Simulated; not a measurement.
# CW, PBE with spin-orbit coupling: a self-consistent calculation at fixed positions

Program: an electronic-structure code (development build), plane waves with its own PAW datasets. The cell matches entry 2300252 of the Crystallography Open Database, at 1.000 times its volume per atom.

## Input

Lengths are in Å, energies in eV and positions fractional. Keys for the starting density, mixing and convergence are left out.

```yaml
crystal:
  lattice:
    - [2.90154483, 0.0, 0.0]
    - [-1.45075242, 2.51277222, 0.0]
    - [0.0, 0.0, 2.83861603]
  atoms:
    - { symbol: C, position: [0.66667, 0.33333, 0.5] }
    - { symbol: W, position: [0.0, 0.0, 0.0], spin: 1, spin_axis: [0.0, 0.0, 1.0] }
kpoints:
  mp_grid: { grid: [7, 7, 6], shift: [0.0, 0.0, 0.5] }
magnetization:
  noncollinear: true
  spin_orbit: true
scf:
  occupations: { method: fermi_dirac }
hamiltonian:
  pseudopotentials: { kind: paw_fr }
  xc: pbe
basis:
  ecutwfc: 420
```

## Result

- Free energy: -10660.6810 eV per cell, -5330.3405 eV per atom (its zero depends on the PAW datasets)
- Energy extrapolated to zero smearing: -10660.6760 eV per cell
- Valence electrons: 18
- k-points at the start of the run: 147
- Spin: spinor wavefunctions, with every site's spin moment under 0.01 μB

Electrons near each atom are the smooth valence density's integral over a sphere (radii in Å: C 1.06, W 1.40). The spheres may overlap, only waves up to 11 Å⁻¹ are summed, and the values aren't ionic charges.

| Atom | Electrons |
|---|---|
| C 1 | 4.10 |
| W 2 | 13.00 |

Long-wave Fourier components of the smooth valence density, as its integral over the cell times exp(-iG·r), in electrons:

| h k l | d, Å | Re | Im |
|---|---|---|---|
| 0 0 1 | 2.839 | 4.61 | 0.00 |
| 1 0 0 | 2.513 | 4.84 | 1.62 |
| 1 -1 0 | 2.513 | 4.84 | -1.62 |
| 0 1 0 | 2.513 | 4.84 | -1.62 |
| 1 0 1 | 1.881 | 3.91 | -0.92 |
| 1 0 -1 | 1.881 | 3.91 | -0.92 |
| 1 -1 1 | 1.881 | 3.91 | 0.92 |
| 1 -1 -1 | 1.881 | 3.91 | 0.92 |
| 0 1 1 | 1.881 | 3.91 | 0.92 |
| 0 1 -1 | 1.881 | 3.91 | 0.92 |
| 2 -1 0 | 1.451 | 2.04 | 0.00 |
| 1 1 0 | 1.451 | 2.04 | 0.00 |
| 1 -2 0 | 1.451 | 2.04 | 0.00 |
| 0 0 2 | 1.419 | 1.86 | 0.00 |

This state isn't known to be the ground state.
